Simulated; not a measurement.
# H10Se2Al2, a composed functional: a self-consistent calculation at fixed positions

Program: an electronic-structure code (development build), plane waves with its own PAW datasets. The cell is a stack of two films. It was generated, and needn't be a real material.

## Input

Lengths are in Å, energies in eV and positions fractional. Keys for the starting density, mixing and convergence are left out.

```yaml
crystal:
  lattice:
    - [4.648394, 0.030563, 0.046701]
    - [2.170616, -3.716576, 0.072762]
    - [0.113243, -0.14479, 10.636126]
  atoms:
    - { symbol: H, position: [0.576239, 0.519033, 0.113218] }
    - { symbol: H, position: [0.911176, 0.849569, 0.433824] }
    - { symbol: H, position: [0.241185, 0.179712, 0.278666] }
    - { symbol: H, position: [0.566273, 0.52824, 0.588759] }
    - { symbol: Se, position: [0.239683, 0.182586, 0.042544] }
    - { symbol: Se, position: [0.563149, 0.51463, 0.351312] }
    - { symbol: Al, position: [0.221504, 0.129675, 0.671546] }
    - { symbol: Al, position: [0.580382, 0.443695, 0.843019] }
    - { symbol: H, position: [0.723705, 0.56008, 0.976087] }
    - { symbol: H, position: [0.897966, 0.41688, 0.757507] }
    - { symbol: H, position: [0.786362, 0.014544, 0.882566] }
    - { symbol: H, position: [0.442958, 0.328109, 0.715435] }
    - { symbol: H, position: [0.256218, 0.477938, 0.927908] }
    - { symbol: H, position: [0.367498, 0.864255, 0.804457] }
kpoints:
  mp_grid: { grid: [5, 5, 2], shift: [0.5, 0.5, 0.5] }
magnetization:
  spin_polarized: false
scf:
  occupations: { method: methfessel_paxton, width: 0.0224 }
  lower_state_search: "off"
hamiltonian:
  pseudopotentials: { kind: paw }
  xc: { exchange: r2scan, correlation: pbe }
basis:
  ecutwfc: 500
```

## Result

- Free energy: -12183.0376 eV per cell, -870.2170 eV per atom (its zero depends on the PAW datasets)
- Energy extrapolated to zero smearing: -12183.0374 eV per cell
- Valence electrons: 48
- k-points at the start of the run: 25
- Spin: not polarised

Electrons near each atom are the smooth valence density's integral over a sphere (radii in Å: H 0.66, Se 1.40, Al 1.40). The spheres may overlap, only waves up to 11 Å⁻¹ are summed, and the values aren't ionic charges.

| Atom | Electrons |
|---|---|
| H 1 | 0.42 |
| H 2 | 0.42 |
| H 3 | 0.41 |
| H 4 | 0.49 |
| Se 5 | 14.67 |
| Se 6 | 14.47 |
| Al 7 | 1.92 |
| Al 8 | 2.62 |
| H 9 | 0.59 |
| H 10 | 0.75 |
| H 11 | 0.68 |
| H 12 | 0.74 |
| H 13 | 0.67 |
| H 14 | 0.76 |

Long-wave Fourier components of the smooth valence density, as its integral over the cell times exp(-iG·r), in electrons:

| h k l | d, Å | Re | Im |
|---|---|---|---|
| 0 0 1 | 10.632 | 7.51 | -9.49 |
| 0 0 2 | 5.316 | 5.59 | 8.04 |
| 1 0 0 | 4.029 | -13.0 | -7.33 |
| 1 1 0 | 3.859 | 1.04 | -12.9 |
| 1 0 1 | 3.773 | 7.04 | -6.11 |
| 1 0 -1 | 3.763 | 6.08 | -21.0 |
| 0 1 0 | 3.730 | -9.20 | -11.1 |
| 1 1 1 | 3.666 | -21.3 | -7.17 |
| 1 1 -1 | 3.590 | -10.5 | 2.58 |
| 0 1 1 | 3.550 | 9.22 | -3.87 |
| 0 0 3 | 3.544 | 19.2 | -12.5 |
| 0 1 -1 | 3.490 | 11.4 | -18.3 |
| 1 0 2 | 3.218 | -6.22 | -18.3 |
| 1 0 -2 | 3.205 | 14.4 | -0.20 |

This state isn't known to be the ground state.
